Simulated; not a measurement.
# Se4VMo2, a composed functional: a self-consistent calculation at fixed positions

Program: an electronic-structure code (development build), plane waves with its own PAW datasets. The cell is a known structure type with other elements put in, then strained and with its atoms displaced. It was generated, and needn't be a real material.

## Input

Lengths are in Å, energies in eV and positions fractional. Keys for the starting density, mixing and convergence are left out.

```yaml
crystal:
  lattice:
    - [-0.054976, 3.522857, -0.095916]
    - [6.255639, -0.101067, 0.032973]
    - [-2.876108, 1.979658, -6.239577]
  atoms:
    - { symbol: Se, position: [0.351769, 0.956702, 0.276244] }
    - { symbol: Se, position: [0.591055, 0.052817, 0.771321] }
    - { symbol: V, position: [0.053732, 0.022325, 0.971327] }
    - { symbol: Se, position: [0.86958, 0.484907, 0.224647] }
    - { symbol: Se, position: [0.102222, 0.540496, 0.749935] }
    - { symbol: Mo, position: [0.230798, 0.677213, 0.481912] }
    - { symbol: Mo, position: [0.683461, 0.257061, 0.490623] }
kpoints:
  mp_grid: { grid: [5, 3, 3], shift: [0.0, 0.5, 0.0] }
magnetization:
  spin_polarized: false
scf:
  occupations: { method: fermi_dirac }
  lower_state_search: "off"
hamiltonian:
  pseudopotentials: { kind: paw }
  xc: { exchange: { b88: 0.3, rpw86: 0.7 }, correlation: pbe }
basis:
  ecutwfc: 420
```

## Result

- Free energy: -34891.9606 eV per cell, -4984.5658 eV per atom (its zero depends on the PAW datasets)
- Energy extrapolated to zero smearing: -34891.8309 eV per cell
- Valence electrons: 105
- k-points at the start of the run: 23
- Spin: not polarised

Electrons near each atom are the smooth valence density's integral over a sphere (radii in Å: Se 1.40, V 1.40, Mo 1.40). The spheres may overlap, only waves up to 11 Å⁻¹ are summed, and the values aren't ionic charges.

| Atom | Electrons |
|---|---|
| Se 1 | 15.24 |
| Se 2 | 15.48 |
| V 3 | 12.46 |
| Se 4 | 15.26 |
| Se 5 | 15.34 |
| Mo 6 | 12.84 |
| Mo 7 | 12.66 |

Long-wave Fourier components of the smooth valence density, as its integral over the cell times exp(-iG·r), in electrons:

| h k l | d, Å | Re | Im |
|---|---|---|---|
| 0 0 1 | 6.170 | -10.6 | 0.26 |
| 0 1 0 | 5.669 | 4.65 | -1.37 |
| 0 1 -1 | 5.484 | 9.58 | -4.37 |
| 0 1 1 | 3.502 | 14.6 | 0.61 |
| 1 0 1 | 3.433 | 12.0 | 1.73 |
| 0 1 -2 | 3.372 | 5.82 | -15.9 |
| 1 0 0 | 3.335 | 6.48 | -5.26 |
| 0 2 -1 | 3.124 | 2.46 | 0.99 |
| 1 -1 1 | 3.111 | 1.19 | -1.75 |
| 0 0 2 | 3.085 | -19.3 | 8.93 |
| 1 1 0 | 3.021 | -3.00 | 1.47 |
| 0 2 0 | 2.835 | 32.8 | -11.6 |
| 1 -1 2 | 2.809 | 28.6 | 1.52 |
| 1 1 1 | 2.788 | -39.4 | -11.5 |

This state isn't known to be the ground state.
